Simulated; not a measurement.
# Re4S6, PBE: a self-consistent calculation at fixed positions

Program: an electronic-structure code (development build), plane waves with its own PAW datasets. The cell is a known structure type with other elements put in, then strained and with its atoms displaced. It was generated, and needn't be a real material.

## Input

Lengths are in Å, energies in eV and positions fractional. Keys for the starting density, mixing and convergence are left out.

```yaml
crystal:
  lattice:
    - [6.451295, 0.081602, -0.015669]
    - [-3.154978, 5.648196, 0.048129]
    - [-3.216164, 1.897317, 5.845061]
  atoms:
    - { symbol: Re, position: [0.333207, 0.630488, 0.047172] }
    - { symbol: Re, position: [0.160949, 0.861289, 0.452539] }
    - { symbol: Re, position: [0.655189, 0.392811, 0.91577] }
    - { symbol: Re, position: [0.843293, 0.135699, 0.575296] }
    - { symbol: S, position: [0.55554, 0.80511, 0.690048] }
    - { symbol: S, position: [0.286615, 0.059529, 0.747793] }
    - { symbol: S, position: [0.942725, 0.437217, 0.762175] }
    - { symbol: S, position: [0.393738, 0.265467, 0.238387] }
    - { symbol: S, position: [0.769984, 0.931762, 0.274808] }
    - { symbol: S, position: [0.045971, 0.551842, 0.229361] }
kpoints:
  mp_grid: { grid: [4, 4, 3], shift: [0.0, 0.0, 0.0] }
magnetization:
  spin_polarized: false
scf:
  occupations: { method: fermi_dirac }
  lower_state_search: "off"
hamiltonian:
  pseudopotentials: { kind: paw }
  xc: pbe
basis:
  ecutwfc: 420
```

## Result

- Free energy: -48879.7570 eV per cell, -4887.9757 eV per atom (its zero depends on the PAW datasets)
- Energy extrapolated to zero smearing: -48879.5470 eV per cell
- Valence electrons: 96
- k-points at the start of the run: 26
- Spin: not polarised

Electrons near each atom are the smooth valence density's integral over a sphere (radii in Å: Re 1.40, S 1.32). The spheres may overlap, only waves up to 11 Å⁻¹ are summed, and the values aren't ionic charges.

| Atom | Electrons |
|---|---|
| Re 1 | 13.47 |
| Re 2 | 13.46 |
| Re 3 | 13.27 |
| Re 4 | 13.45 |
| S 5 | 5.64 |
| S 6 | 5.29 |
| S 7 | 5.38 |
| S 8 | 5.43 |
| S 9 | 5.23 |
| S 10 | 5.27 |

Long-wave Fourier components of the smooth valence density, as its integral over the cell times exp(-iG·r), in electrons:

| h k l | d, Å | Re | Im |
|---|---|---|---|
| 0 0 1 | 5.823 | -1.57 | 4.39 |
| 1 0 0 | 5.399 | 0.64 | -1.50 |
| 0 1 0 | 5.385 | -0.94 | 1.15 |
| 1 -1 -1 | 5.308 | -0.25 | 3.48 |
| 0 1 1 | 4.798 | -20.2 | 0.17 |
| 1 0 -1 | 4.751 | -7.07 | 0.54 |
| 1 -1 0 | 4.661 | -13.2 | 0.27 |
| 1 0 1 | 3.465 | -27.7 | -3.33 |
| 1 -1 -2 | 3.452 | -30.7 | -0.54 |
| 0 1 -1 | 3.440 | -34.0 | -1.32 |
| 1 1 0 | 3.305 | 24.3 | -0.36 |
| 1 -2 -1 | 3.233 | 26.3 | 2.02 |
| 2 -1 -1 | 3.225 | 28.8 | 0.90 |
| 0 1 2 | 2.996 | 0.06 | 1.48 |

This state isn't known to be the ground state.
